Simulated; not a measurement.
# KZn4C3, PBE: a self-consistent calculation at fixed positions

Program: an electronic-structure code (development build), plane waves with its own PAW datasets. The cell is a known structure type with other elements put in, at an estimated volume, with no exact symmetry. It was generated, and needn't be a real material.

## Input

Lengths are in Å, energies in eV and positions fractional. Keys for the starting density, mixing and convergence are left out.

```yaml
crystal:
  lattice:
    - [3.71564191, 0.00281676, -0.02013833]
    - [-1.8553816, 3.23899003, 0.00227947]
    - [-0.05835003, -2.18559806, 10.59661608]
  atoms:
    - { symbol: K, position: [0.435695, 0.969092, 0.496772] }
    - { symbol: Zn, position: [0.288219, 0.600583, 0.919091] }
    - { symbol: Zn, position: [0.669897, 0.370357, 0.084541] }
    - { symbol: Zn, position: [0.06789, 0.10601, 0.250173] }
    - { symbol: Zn, position: [0.906255, 0.774987, 0.734027] }
    - { symbol: C, position: [0.261591, 0.504405, 0.71716] }
    - { symbol: C, position: [0.723031, 0.525884, 0.297291] }
    - { symbol: C, position: [0.029035, 0.033119, 0.987504] }
kpoints:
  mp_grid: { grid: [6, 6, 2], shift: [0.0, 0.0, 0.5] }
magnetization:
  spin_polarized: false
scf:
  occupations: { method: fermi_dirac, width: 0.1287 }
  lower_state_search: "off"
hamiltonian:
  pseudopotentials: { kind: paw }
  xc: pbe
basis:
  ecutwfc: 420
```

## Result

- Free energy: -15558.7785 eV per cell, -1944.8473 eV per atom (its zero depends on the PAW datasets)
- Energy extrapolated to zero smearing: -15558.6646 eV per cell
- Valence electrons: 69
- k-points at the start of the run: 36
- Spin: not polarised

Electrons near each atom are the smooth valence density's integral over a sphere (radii in Å: K 1.40, Zn 1.40, C 1.06). The spheres may overlap, only waves up to 11 Å⁻¹ are summed, and the values aren't ionic charges.

| Atom | Electrons |
|---|---|
| K 1 | 7.90 |
| Zn 2 | 11.44 |
| Zn 3 | 11.30 |
| Zn 4 | 11.41 |
| Zn 5 | 11.46 |
| C 6 | 3.50 |
| C 7 | 3.45 |
| C 8 | 3.45 |

Long-wave Fourier components of the smooth valence density, as its integral over the cell times exp(-iG·r), in electrons:

| h k l | d, Å | Re | Im |
|---|---|---|---|
| 0 0 1 | 10.591 | 12.4 | -0.07 |
| 0 0 2 | 5.295 | -5.72 | -0.93 |
| 0 0 3 | 3.530 | 3.82 | 0.17 |
| 0 1 -1 | 3.225 | 6.22 | 2.38 |
| 1 -1 0 | 3.207 | 6.53 | -5.50 |
| 1 0 0 | 3.205 | 5.74 | -2.20 |
| 0 1 0 | 3.172 | -2.10 | 3.01 |
| 1 0 -1 | 3.168 | -3.00 | -0.76 |
| 1 -1 1 | 3.153 | -2.79 | -1.34 |
| 0 1 -2 | 3.005 | 5.08 | -2.42 |
| 1 -1 -1 | 2.992 | 5.56 | 4.91 |
| 1 0 1 | 2.976 | 5.15 | 0.97 |
| 1 0 -2 | 2.890 | -31.0 | -4.33 |
| 0 1 1 | 2.881 | -30.4 | -8.82 |

This state isn't known to be the ground state.
